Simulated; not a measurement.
# Nd4S8Zn4, r2SCAN +U: a self-consistent calculation at fixed positions

Program: an electronic-structure code (development build), plane waves with its own PAW datasets. The cell is a known structure type with other elements put in, at an estimated volume. It was generated, and needn't be a real material.

## Input

Lengths are in Å, energies in eV and positions fractional. Keys for the starting density, mixing and convergence are left out.

```yaml
crystal:
  lattice:
    - [6.64983, 0.0, 0.0]
    - [0.0, 7.318469, 0.0]
    - [-1.03386, 0.0, 6.886456]
  atoms:
    - { symbol: Nd, position: [0.8074, 0.05211, 0.19748] }
    - { symbol: Nd, position: [0.1926, 0.55211, 0.30252] }
    - { symbol: Nd, position: [0.1926, 0.94789, 0.80252] }
    - { symbol: Nd, position: [0.8074, 0.44789, 0.69748] }
    - { symbol: S, position: [0.4115, 0.61591, 0.71912] }
    - { symbol: S, position: [0.5885, 0.11591, 0.78088] }
    - { symbol: S, position: [0.5885, 0.38409, 0.28088] }
    - { symbol: S, position: [0.4115, 0.88409, 0.21912] }
    - { symbol: Zn, position: [0.41284, 0.15604, 0.43767] }
    - { symbol: Zn, position: [0.58716, 0.65604, 0.06233] }
    - { symbol: Zn, position: [0.58716, 0.84396, 0.56233] }
    - { symbol: Zn, position: [0.41284, 0.34396, 0.93767] }
    - { symbol: S, position: [0.08125, 0.228, 0.50074] }
    - { symbol: S, position: [0.91875, 0.728, 0.99926] }
    - { symbol: S, position: [0.91875, 0.772, 0.49926] }
    - { symbol: S, position: [0.08125, 0.272, 0.00074] }
kpoints:
  mp_grid: { grid: [3, 3, 3], shift: [0.0, 0.5, 0.0] }
magnetization:
  spin_polarized: false
scf:
  occupations: { method: fermi_dirac }
hamiltonian:
  pseudopotentials: { kind: paw }
  xc: r2scan
  hubbard: { projectors: atomic, sites: [{ species: Nd, l: f, u_eff: 4.53 }] }
basis:
  ecutwfc: 500
```

## Result

- Free energy: -49936.9410 eV per cell, -3121.0588 eV per atom (its zero depends on the PAW datasets)
- Energy extrapolated to zero smearing: -49936.8005 eV per cell
- Valence electrons: 152
- k-points at the start of the run: 14 (the crystal's symmetry wasn't imposed)
- Spin: not polarised

Electrons near each atom are the smooth valence density's integral over a sphere (radii in Å: Nd 1.40, S 1.32, Zn 1.40). The spheres may overlap, only waves up to 11 Å⁻¹ are summed, and the values aren't ionic charges.

| Atom | Electrons |
|---|---|
| Nd 1 | 11.56 |
| Nd 2 | 11.56 |
| Nd 3 | 11.56 |
| Nd 4 | 11.56 |
| S 5 | 5.44 |
| S 6 | 5.44 |
| S 7 | 5.44 |
| S 8 | 5.44 |
| Zn 9 | 11.35 |
| Zn 10 | 11.35 |
| Zn 11 | 11.35 |
| Zn 12 | 11.35 |
| S 13 | 5.45 |
| S 14 | 5.45 |
| S 15 | 5.45 |
| S 16 | 5.45 |

Eigenvalues of the Hubbard occupation matrices (for one spin):

- Nd 1 4f: 0.01 0.01 0.01 0.01 0.01 0.81 0.98
- Nd 2 4f: 0.01 0.01 0.01 0.01 0.01 0.81 0.98
- Nd 3 4f: 0.01 0.01 0.01 0.01 0.01 0.81 0.98
- Nd 4 4f: 0.01 0.01 0.01 0.01 0.01 0.81 0.98

Long-wave Fourier components of the smooth valence density, as its integral over the cell times exp(-iG·r), in electrons:

| h k l | d, Å | Re | Im |
|---|---|---|---|
| 1 0 0 | 6.576 | -20.3 | 0.00 |
| 0 1 1 | 5.015 | -8.51 | 0.00 |
| 0 1 -1 | 5.015 | -8.51 | 0.00 |
| 1 1 0 | 4.891 | -8.04 | 0.00 |
| 1 -1 0 | 4.891 | 8.04 | 0.00 |
| 1 1 -1 | 4.214 | -3.09 | 0.00 |
| 1 -1 -1 | 4.214 | -3.09 | 0.00 |
| 1 1 1 | 3.795 | 35.2 | 0.00 |
| 1 -1 1 | 3.795 | 35.2 | 0.00 |
| 0 2 0 | 3.659 | -0.26 | 0.00 |
| 0 0 2 | 3.443 | 2.21 | 0.00 |
| 2 0 0 | 3.288 | 6.00 | 0.00 |
| 1 0 -2 | 3.256 | -36.2 | 0.00 |
| 0 2 1 | 3.231 | -17.3 | 0.00 |

This state isn't known to be the ground state.
